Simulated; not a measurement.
# Sb4In4, r2SCAN: a self-consistent calculation at fixed positions

Program: an electronic-structure code (development build), plane waves with its own PAW datasets. The cell is strained, with displaced atoms. It was generated, and needn't be a real material.

## Input

Lengths are in Å, energies in eV and positions fractional. Keys for the starting density, mixing and convergence are left out.

```yaml
crystal:
  lattice:
    - [5.847217, 0.044595, 0.077807]
    - [0.041823, 5.276874, -0.104721]
    - [0.083447, -0.119754, 6.344684]
  atoms:
    - { symbol: Sb, position: [0.977068, 0.468089, 0.083245] }
    - { symbol: Sb, position: [0.990288, 0.512404, 0.600279] }
    - { symbol: Sb, position: [0.517278, 0.013395, 0.414147] }
    - { symbol: Sb, position: [0.488393, 0.982472, 0.898896] }
    - { symbol: In, position: [0.981612, 0.970188, 0.986061] }
    - { symbol: In, position: [0.982501, 0.990817, 0.481174] }
    - { symbol: In, position: [0.47656, 0.486098, 0.990326] }
    - { symbol: In, position: [0.484428, 0.478881, 0.4881] }
kpoints:
  mp_grid: { grid: [3, 4, 3], shift: [0.5, 0.0, 0.5] }
magnetization:
  spin_polarized: false
scf:
  occupations: { method: fermi_dirac }
  lower_state_search: "off"
hamiltonian:
  pseudopotentials: { kind: paw }
  xc: r2scan
basis:
  ecutwfc: 500
```

## Result

- Free energy: -48441.6044 eV per cell, -6055.2005 eV per atom (its zero depends on the PAW datasets)
- Energy extrapolated to zero smearing: -48441.5406 eV per cell
- Valence electrons: 112
- k-points at the start of the run: 19
- Spin: not polarised

Electrons near each atom are the smooth valence density's integral over a sphere (radii in Å: Sb 1.40, In 1.40). The spheres may overlap, only waves up to 11 Å⁻¹ are summed, and the values aren't ionic charges.

| Atom | Electrons |
|---|---|
| Sb 1 | 13.23 |
| Sb 2 | 13.22 |
| Sb 3 | 13.30 |
| Sb 4 | 13.24 |
| In 5 | 11.57 |
| In 6 | 11.57 |
| In 7 | 11.56 |
| In 8 | 11.60 |

Long-wave Fourier components of the smooth valence density, as its integral over the cell times exp(-iG·r), in electrons:

| h k l | d, Å | Re | Im |
|---|---|---|---|
| 0 0 1 | 6.339 | 0.11 | 1.69 |
| 1 0 0 | 5.845 | -0.02 | 2.84 |
| 0 1 0 | 5.273 | 0.11 | -0.91 |
| 1 0 1 | 4.356 | 2.79 | -1.30 |
| 1 0 -1 | 4.241 | -0.35 | -1.25 |
| 0 1 -1 | 4.134 | 1.66 | 1.20 |
| 0 1 1 | 3.978 | -4.09 | 0.41 |
| 1 1 0 | 3.948 | -6.35 | 5.17 |
| 1 -1 0 | 3.884 | -6.18 | -0.17 |
| 1 -1 1 | 3.383 | 0.94 | -0.56 |
| 1 1 -1 | 3.368 | -0.06 | -2.56 |
| 1 1 1 | 3.334 | 0.43 | -7.13 |
| 1 -1 -1 | 3.245 | -1.08 | 3.28 |
| 0 0 2 | 3.170 | 45.8 | 5.54 |

This state isn't known to be the ground state.
